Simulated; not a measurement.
# Tl3Y3Mg3, r2SCANh: a self-consistent calculation at fixed positions

Program: an electronic-structure code (development build), plane waves with its own PAW datasets. The cell matches entry 7222790 of the Crystallography Open Database, at 1.044 times its volume per atom.

## Input

Lengths are in Å, energies in eV and positions fractional. Keys for the starting density, mixing and convergence are left out.

```yaml
crystal:
  lattice:
    - [3.806248, 6.592614, 0.0]
    - [-3.806248, 6.592614, 0.0]
    - [0.0, 0.0, 4.664365]
  atoms:
    - { symbol: Tl, position: [0.3333, 0.3334, 0.5] }
    - { symbol: Tl, position: [0.6667, 0.6666, 0.5] }
    - { symbol: "Y", position: [0.5712, 0.4288, 0.0] }
    - { symbol: "Y", position: [0.4288, 0.0, 0.0] }
    - { symbol: "Y", position: [0.0, 0.5712, 0.0] }
    - { symbol: Tl, position: [0.0, 0.0, 0.0] }
    - { symbol: Mg, position: [0.2442, 0.7558, 0.5] }
    - { symbol: Mg, position: [0.7558, 0.0, 0.5] }
    - { symbol: Mg, position: [0.0, 0.2442, 0.5] }
kpoints:
  mp_grid: { grid: [2, 2, 2], shift: [0, 0, 0] }
magnetization:
  spin_polarized: false
scf:
  occupations: { method: fermi_dirac, width: 0.0407 }
hamiltonian:
  pseudopotentials: { kind: paw }
  xc: r2scanh
basis:
  ecutwfc: 500
```

## Result

The hybrid ran on the mesh above. Its free energy and density were then corrected to a 3×3×4 mesh, by adding the change that an r2SCAN run showed between the two meshes.

- Free energy: -51734.4393 eV per cell, -5748.2710 eV per atom (its zero depends on the PAW datasets)
- Valence electrons: 102
- k-points at the start of the run: 6
- Spin: not polarised

Electrons near each atom are the smooth valence density's integral over a sphere (radii in Å: Tl 1.40, Y 1.40, Mg 1.40). The spheres may overlap, only waves up to 11 Å⁻¹ are summed, and the values aren't ionic charges.

| Atom | Electrons |
|---|---|
| Tl 1 | 11.53 |
| Tl 2 | 11.53 |
| Y 3 | 8.71 |
| Y 4 | 8.71 |
| Y 5 | 8.71 |
| Tl 6 | 11.48 |
| Mg 7 | 8.91 |
| Mg 8 | 8.91 |
| Mg 9 | 8.91 |

Long-wave Fourier components of the smooth valence density, as its integral over the cell times exp(-iG·r), in electrons:

| h k l | d, Å | Re | Im |
|---|---|---|---|
| 0 1 0 | 6.593 | 2.38 | 0.00 |
| 1 0 0 | 6.593 | 2.39 | 0.00 |
| 1 1 0 | 6.593 | 2.39 | 0.00 |
| 0 0 1 | 4.664 | -12.1 | 0.00 |
| 0 1 1 | 3.808 | 3.74 | 0.00 |
| 0 1 -1 | 3.808 | 3.74 | 0.00 |
| 1 0 1 | 3.808 | 3.73 | 0.00 |
| 1 0 -1 | 3.808 | 3.73 | 0.00 |
| 1 1 1 | 3.808 | 3.73 | 0.00 |
| 1 1 -1 | 3.808 | 3.73 | 0.00 |
| 1 2 0 | 3.806 | 11.2 | 4.30 |
| 1 -1 0 | 3.806 | 11.2 | 4.30 |
| 2 1 0 | 3.806 | 11.2 | -4.30 |
| 0 2 0 | 3.296 | 5.42 | 0.00 |

This state isn't known to be the ground state.
